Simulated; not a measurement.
# WBa2ZnO6, PBE: a self-consistent calculation at fixed positions

Program: an electronic-structure code (development build), plane waves with its own PAW datasets. The cell is a slab in vacuum. It was generated, and needn't be a real material.

## Input

Lengths are in Å, energies in eV and positions fractional. Keys for the starting density, mixing and convergence are left out.

```yaml
crystal:
  lattice:
    - [5.6669, 0.0, 0.0]
    - [-2.794197, 5.009132, 0.0]
    - [0.0, 0.0, 20.97000052]
  atoms:
    - { symbol: W, position: [0.956325, 0.01784, 0.41421145] }
    - { symbol: Ba, position: [0.626031, 0.341311, 0.46919295] }
    - { symbol: Ba, position: [0.936096, 0.015468, 0.5760629] }
    - { symbol: Zn, position: [0.329015, 0.715944, 0.52140354] }
    - { symbol: O, position: [0.152102, 0.917566, 0.46759354] }
    - { symbol: O, position: [0.934523, 0.53247, 0.58495534] }
    - { symbol: O, position: [0.462804, 0.523175, 0.58336643] }
    - { symbol: O, position: [0.66745, 0.884854, 0.46550001] }
    - { symbol: O, position: [0.122847, 0.335209, 0.46709458] }
    - { symbol: O, position: [0.478945, 0.062308, 0.58578855] }
kpoints:
  mp_grid: { grid: [4, 4, 1], shift: [0.0, 0.5, 0.0] }
magnetization:
  spin_polarized: false
scf:
  occupations: { method: fermi_dirac }
hamiltonian:
  pseudopotentials: { kind: paw }
  xc: pbe
basis:
  ecutwfc: 420
efield:
  axis: 3
  dipole_correction: true
```

## Result

- Free energy: -29002.3379 eV per cell, -2900.2338 eV per atom (its zero depends on the PAW datasets)
- Energy extrapolated to zero smearing: -29002.1463 eV per cell
- Valence electrons: 82
- k-points at the start of the run: 8
- Spin: not polarised

Electrons near each atom are the smooth valence density's integral over a sphere (radii in Å: W 1.40, Ba 1.40, Zn 1.40, O 0.95). The spheres may overlap, only waves up to 11 Å⁻¹ are summed, and the values aren't ionic charges.

| Atom | Electrons |
|---|---|
| W 1 | 13.07 |
| Ba 2 | 7.41 |
| Ba 3 | 7.39 |
| Zn 4 | 11.34 |
| O 5 | 5.71 |
| O 6 | 5.32 |
| O 7 | 5.37 |
| O 8 | 5.78 |
| O 9 | 5.63 |
| O 10 | 5.37 |

Long-wave Fourier components of the smooth valence density, as its integral over the cell times exp(-iG·r), in electrons:

| h k l | d, Å | Re | Im |
|---|---|---|---|
| 0 0 1 | 20.970 | -74.7 | 2.62 |
| 0 0 2 | 10.485 | 55.4 | -4.06 |
| 0 0 3 | 6.990 | -30.6 | 3.29 |
| 0 0 4 | 5.242 | 7.81 | 0.05 |
| 0 1 0 | 5.009 | 11.5 | 4.22 |
| 1 0 0 | 4.949 | 5.31 | -2.48 |
| 1 -1 0 | 4.916 | 4.91 | 8.75 |
| 0 1 1 | 4.872 | -12.0 | -10.8 |
| 0 1 -1 | 4.872 | -7.68 | 1.82 |
| 1 0 1 | 4.817 | -2.34 | -3.03 |
| 1 0 -1 | 4.817 | -5.56 | 9.45 |
| 1 -1 1 | 4.786 | -1.63 | -14.4 |
| 1 -1 -1 | 4.786 | -5.28 | -2.26 |
| 0 1 2 | 4.520 | 9.73 | 15.8 |

This state isn't known to be the ground state.
